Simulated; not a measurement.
# PbCs2Cl6, revPBE: a self-consistent calculation at fixed positions

Program: an electronic-structure code (development build), plane waves with its own PAW datasets. The cell matches entry 1010180 of the Crystallography Open Database, at 0.983 times its volume per atom.

## Input

Lengths are in Å, energies in eV and positions fractional. Keys for the starting density, mixing and convergence are left out.

```yaml
crystal:
  lattice:
    - [0.0, 5.17766537, 5.17766537]
    - [5.17766537, 0.0, 5.17766537]
    - [5.17766537, 5.17766537, 0.0]
  atoms:
    - { symbol: Pb, position: [0.0, 0.0, 0.0] }
    - { symbol: Cs, position: [0.25, 0.25, 0.25] }
    - { symbol: Cs, position: [0.75, 0.75, 0.75] }
    - { symbol: Cl, position: [0.76, 0.24, 0.24] }
    - { symbol: Cl, position: [0.24, 0.76, 0.24] }
    - { symbol: Cl, position: [0.24, 0.76, 0.76] }
    - { symbol: Cl, position: [0.76, 0.24, 0.76] }
    - { symbol: Cl, position: [0.24, 0.24, 0.76] }
    - { symbol: Cl, position: [0.76, 0.76, 0.24] }
kpoints:
  mp_grid: { grid: [3, 3, 3], shift: [0.0, 0.0, 0.0] }
magnetization:
  spin_polarized: false
scf:
  occupations: { method: fermi_dirac, width: 0.0131 }
  lower_state_search: "off"
hamiltonian:
  pseudopotentials: { kind: paw }
  xc: revpbe
basis:
  ecutwfc: 420
```

## Result

- Free energy: -29777.2942 eV per cell, -3308.5882 eV per atom (its zero depends on the PAW datasets)
- Energy extrapolated to zero smearing: -29777.2942 eV per cell
- Valence electrons: 74
- k-points at the start of the run: 4
- Spin: not polarised

Electrons near each atom are the smooth valence density's integral over a sphere (radii in Å: Pb 1.40, Cs 1.40, Cl 1.28). The spheres may overlap, only waves up to 11 Å⁻¹ are summed, and the values aren't ionic charges.

| Atom | Electrons |
|---|---|
| Pb 1 | 12.09 |
| Cs 2 | 6.71 |
| Cs 3 | 6.71 |
| Cl 4 | 6.23 |
| Cl 5 | 6.23 |
| Cl 6 | 6.23 |
| Cl 7 | 6.23 |
| Cl 8 | 6.23 |
| Cl 9 | 6.23 |

Long-wave Fourier components of the smooth valence density, as its integral over the cell times exp(-iG·r), in electrons:

| h k l | d, Å | Re | Im |
|---|---|---|---|
| 0 0 1 | 5.979 | 13.7 | 0.00 |
| 0 1 0 | 5.979 | 13.7 | 0.00 |
| 1 0 0 | 5.979 | 13.7 | 0.00 |
| 1 1 1 | 5.979 | 13.7 | 0.00 |
| 0 1 1 | 5.178 | 10.2 | 0.00 |
| 1 0 1 | 5.178 | 10.2 | 0.00 |
| 1 1 0 | 5.178 | 10.2 | 0.00 |
| 0 1 -1 | 3.661 | 8.32 | 0.00 |
| 1 0 -1 | 3.661 | 8.32 | 0.00 |
| 1 1 2 | 3.661 | 8.32 | 0.00 |
| 1 2 1 | 3.661 | 8.32 | 0.00 |
| 1 -1 0 | 3.661 | 8.32 | 0.00 |
| 2 1 1 | 3.661 | 8.32 | 0.00 |
| 0 1 2 | 3.122 | 7.21 | 0.00 |

This state isn't known to be the ground state.
